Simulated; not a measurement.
# Si4Ce2Ag4, PBE: a self-consistent calculation at fixed positions

Program: an electronic-structure code (development build), plane waves with its own PAW datasets. The cell is strained, with displaced atoms. It was generated, and needn't be a real material.

## Input

Lengths are in Å, energies in eV and positions fractional. Keys for the starting density, mixing and convergence are left out.

```yaml
crystal:
  lattice:
    - [-2.01818, 2.200365, 5.393177]
    - [4.088783, 0.029028, 0.009338]
    - [0.058057, 8.492437, 0.146522]
  atoms:
    - { symbol: Si, position: [0.716228, 0.365533, 0.324348] }
    - { symbol: Si, position: [0.748271, 0.395124, 0.79757] }
    - { symbol: Si, position: [0.246562, 0.619583, 0.19661] }
    - { symbol: Si, position: [0.232384, 0.642721, 0.691927] }
    - { symbol: Ce, position: [0.999079, 0.021515, 0.012535] }
    - { symbol: Ce, position: [0.988703, 0.022819, 0.499847] }
    - { symbol: Ag, position: [0.486699, 0.256845, 0.623256] }
    - { symbol: Ag, position: [0.485572, 0.234415, 0.115406] }
    - { symbol: Ag, position: [0.511888, 0.751007, 0.860605] }
    - { symbol: Ag, position: [0.540888, 0.79359, 0.346598] }
kpoints:
  mp_grid: { grid: [4, 5, 3], shift: [0.5, 0.0, 0.5] }
magnetization:
  spin_polarized: false
scf:
  occupations: { method: fermi_dirac }
  lower_state_search: "off"
hamiltonian:
  pseudopotentials: { kind: paw }
  xc: pbe
basis:
  ecutwfc: 420
```

## Result

- Free energy: -46058.5460 eV per cell, -4605.8546 eV per atom (its zero depends on the PAW datasets)
- Energy extrapolated to zero smearing: -46058.3074 eV per cell
- Valence electrons: 116
- k-points at the start of the run: 30
- Spin: not polarised

Electrons near each atom are the smooth valence density's integral over a sphere (radii in Å: Si 1.40, Ce 1.40, Ag 1.40). The spheres may overlap, only waves up to 11 Å⁻¹ are summed, and the values aren't ionic charges.

| Atom | Electrons |
|---|---|
| Si 1 | 3.85 |
| Si 2 | 3.61 |
| Si 3 | 3.51 |
| Si 4 | 3.44 |
| Ce 5 | 9.30 |
| Ce 6 | 9.31 |
| Ag 7 | 18.48 |
| Ag 8 | 18.43 |
| Ag 9 | 18.42 |
| Ag 10 | 18.57 |

Long-wave Fourier components of the smooth valence density, as the integral over the cell of the density times exp(-iG·r), in electrons:

| h k l | d, Å | Re | Im |
|---|---|---|---|
| 0 0 1 | 7.801 | 1.20 | -0.94 |
| 1 0 1 | 5.561 | 0.36 | -2.78 |
| 1 0 0 | 5.359 | -48.3 | 3.18 |
| 1 0 2 | 3.993 | 6.56 | -1.09 |
| 0 0 2 | 3.900 | 1.66 | -1.95 |
| 0 1 0 | 3.825 | 12.3 | -2.08 |
| 1 -1 0 | 3.815 | 9.97 | 1.70 |
| 1 0 -1 | 3.775 | -3.65 | -2.03 |
| 0 1 1 | 3.661 | -0.10 | -3.92 |
| 1 -1 1 | 3.618 | 1.38 | 1.78 |
| 1 -1 -1 | 3.263 | -1.78 | -1.23 |
| 0 1 -1 | 3.245 | -1.07 | 5.64 |
| 0 1 2 | 2.965 | -36.8 | -7.88 |
| 1 -1 2 | 2.924 | -36.0 | -7.96 |

This state isn't known to be the ground state. Spin polarisation was switched off, and a magnetic state may lie much lower.
